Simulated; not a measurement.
# S4Nb2Na2, r2SCAN with spin-orbit coupling: a self-consistent calculation at fixed positions

Program: an electronic-structure code (development build), plane waves with its own PAW datasets. The cell matches entry 1538424 of the Crystallography Open Database, at 0.987 times its volume per atom.

## Input

Lengths are in Å, energies in eV and positions fractional. Keys for the starting density, mixing and convergence are left out.

```yaml
crystal:
  lattice:
    - [1.675624, 2.902264, 0.0]
    - [-1.675624, 2.902264, 0.0]
    - [0.0, 0.0, 14.456363]
  atoms:
    - { symbol: S, position: [0.3333, 0.3334, 0.142] }
    - { symbol: S, position: [0.6666, 0.6667, 0.642] }
    - { symbol: S, position: [0.3333, 0.3334, 0.358] }
    - { symbol: S, position: [0.6667, 0.6667, 0.858] }
    - { symbol: Nb, position: [0.0, 0.0, 0.25], spin: 1, spin_axis: [0.0, 0.0, 1.0] }
    - { symbol: Nb, position: [0.0, 0.0, 0.75], spin: 1, spin_axis: [0.0, 0.0, 1.0] }
    - { symbol: Na, position: [0.0, 0.0, 0.0] }
    - { symbol: Na, position: [0.0, 0.0, 0.5] }
kpoints:
  mp_grid: { grid: [6, 6, 2], shift: [0.0, 0.0, 0.5] }
magnetization:
  noncollinear: true
  spin_orbit: true
scf:
  occupations: { method: fermi_dirac }
hamiltonian:
  pseudopotentials: { kind: paw_fr }
  xc: r2scan
basis:
  ecutwfc: 500
```

## Result

- Free energy: -15727.0545 eV per cell, -1965.8818 eV per atom (its zero depends on the PAW datasets)
- Energy extrapolated to zero smearing: -15727.0536 eV per cell
- Valence electrons: 68
- k-points at the start of the run: 42
- Spin: spinor wavefunctions, with every site's spin moment under 0.01 μB

Electrons near each atom are the smooth valence density's integral over a sphere (radii in Å: S 1.32, Nb 1.40, Na 1.40). The spheres may overlap, only waves up to 11 Å⁻¹ are summed, and the values aren't ionic charges.

| Atom | Electrons |
|---|---|
| S 1 | 5.58 |
| S 2 | 5.58 |
| S 3 | 5.58 |
| S 4 | 5.58 |
| Nb 5 | 11.47 |
| Nb 6 | 11.47 |
| Na 7 | 8.35 |
| Na 8 | 8.35 |

Long-wave Fourier components of the smooth valence density, as its integral over the cell times exp(-iG·r), in electrons:

| h k l | d, Å | Re | Im |
|---|---|---|---|
| 0 0 2 | 7.228 | -10.7 | 0.00 |
| 0 0 4 | 3.614 | 17.7 | 0.00 |
| 0 1 0 | 2.902 | 21.2 | 0.00 |
| 1 1 0 | 2.902 | 21.2 | 0.00 |
| 1 0 0 | 2.902 | 21.2 | 0.00 |
| 0 1 1 | 2.845 | -6.47 | 0.00 |
| 0 1 -1 | 2.845 | 6.47 | 0.00 |
| 1 1 1 | 2.845 | 6.47 | 0.00 |
| 1 1 -1 | 2.845 | -6.47 | 0.00 |
| 1 0 1 | 2.845 | -6.47 | 0.00 |
| 1 0 -1 | 2.845 | 6.47 | 0.00 |
| 0 1 2 | 2.693 | 1.80 | 0.00 |
| 0 1 -2 | 2.693 | 1.80 | 0.00 |
| 1 0 2 | 2.693 | 1.80 | 0.00 |

This state isn't known to be the ground state.
